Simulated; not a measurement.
# OCH2, r2SCAN: a self-consistent calculation at fixed positions

Program: an electronic-structure code (development build), plane waves with its own PAW datasets. The system is an isolated atom, molecule or cluster in a periodic box.

## Input

Lengths are in Å, energies in eV and positions fractional. Keys for the starting density, mixing and convergence are left out.

```yaml
crystal:
  lattice:
    - [10.195748, 0.0, 0.0]
    - [0.0, 8.841696, 0.0]
    - [0.0, 0.0, 10.438083]
  atoms:
    - { symbol: O, position: [0.488797581, 0.522801779, 0.399905639] }
    - { symbol: C, position: [0.416318048, 0.477198221, 0.510238337], spin: 2.0 }
    - { symbol: H, position: [0.583681952, 0.492609389, 0.425997787] }
    - { symbol: H, position: [0.463459896, 0.479982929, 0.600094361] }
kpoints:
  mp_grid: { grid: [1, 1, 1], shift: [0.0, 0.0, 0.0] }
magnetization:
  spin_polarized: true
scf:
  occupations: { method: fermi_dirac }
hamiltonian:
  pseudopotentials: { kind: paw }
  xc: r2scan
basis:
  ecutwfc: 500
```

## Result

- Free energy: -847.4718 eV per cell, -211.8680 eV per atom (its zero depends on the PAW datasets)
- Energy extrapolated to zero smearing: -847.4718 eV per cell
- Valence electrons: 12
- k-points at the start of the run: 1
- Spin: collinear
- Total spin moment of the cell: about 0.0 μB

Electrons near each atom are the smooth valence density's integral over a sphere (radii in Å: O 0.95, C 1.06, H 0.66). The spheres may overlap, only waves up to 11 Å⁻¹ are summed, and the values aren't ionic charges. The spin moments are the program's own, from other spheres that don't overlap.

| Atom | Electrons | Spin moment, μB |
|---|---|---|
| O 1 | 5.84 | 0.04 |
| C 2 | 3.99 | -0.01 |
| H 3 | 0.88 | -0.01 |
| H 4 | 0.93 | 0.01 |

Long-wave Fourier components of the smooth valence density, as its integral over the cell times exp(-iG·r), in electrons:

| h k l | d, Å | Re | Im |
|---|---|---|---|
| 0 0 1 | 10.438 | -10.1 | -3.15 |
| 1 0 0 | 10.196 | -10.8 | -2.32 |
| 0 1 0 | 8.842 | -11.2 | 0.15 |
| 1 0 1 | 7.294 | 9.17 | 5.18 |
| 1 0 -1 | 7.294 | 8.90 | -0.94 |
| 0 1 1 | 6.747 | 10.1 | 2.95 |
| 0 1 -1 | 6.747 | 8.90 | -3.01 |
| 1 1 0 | 6.680 | 9.88 | 1.87 |
| 1 -1 0 | 6.680 | 10.4 | 2.39 |
| 1 1 1 | 5.626 | -8.91 | -4.78 |
| 1 1 -1 | 5.626 | -7.55 | 1.14 |
| 1 -1 1 | 5.626 | -8.32 | -4.92 |
| 1 -1 -1 | 5.626 | -9.17 | 0.75 |
| 0 0 2 | 5.219 | 5.60 | 4.58 |

This state isn't known to be the ground state.
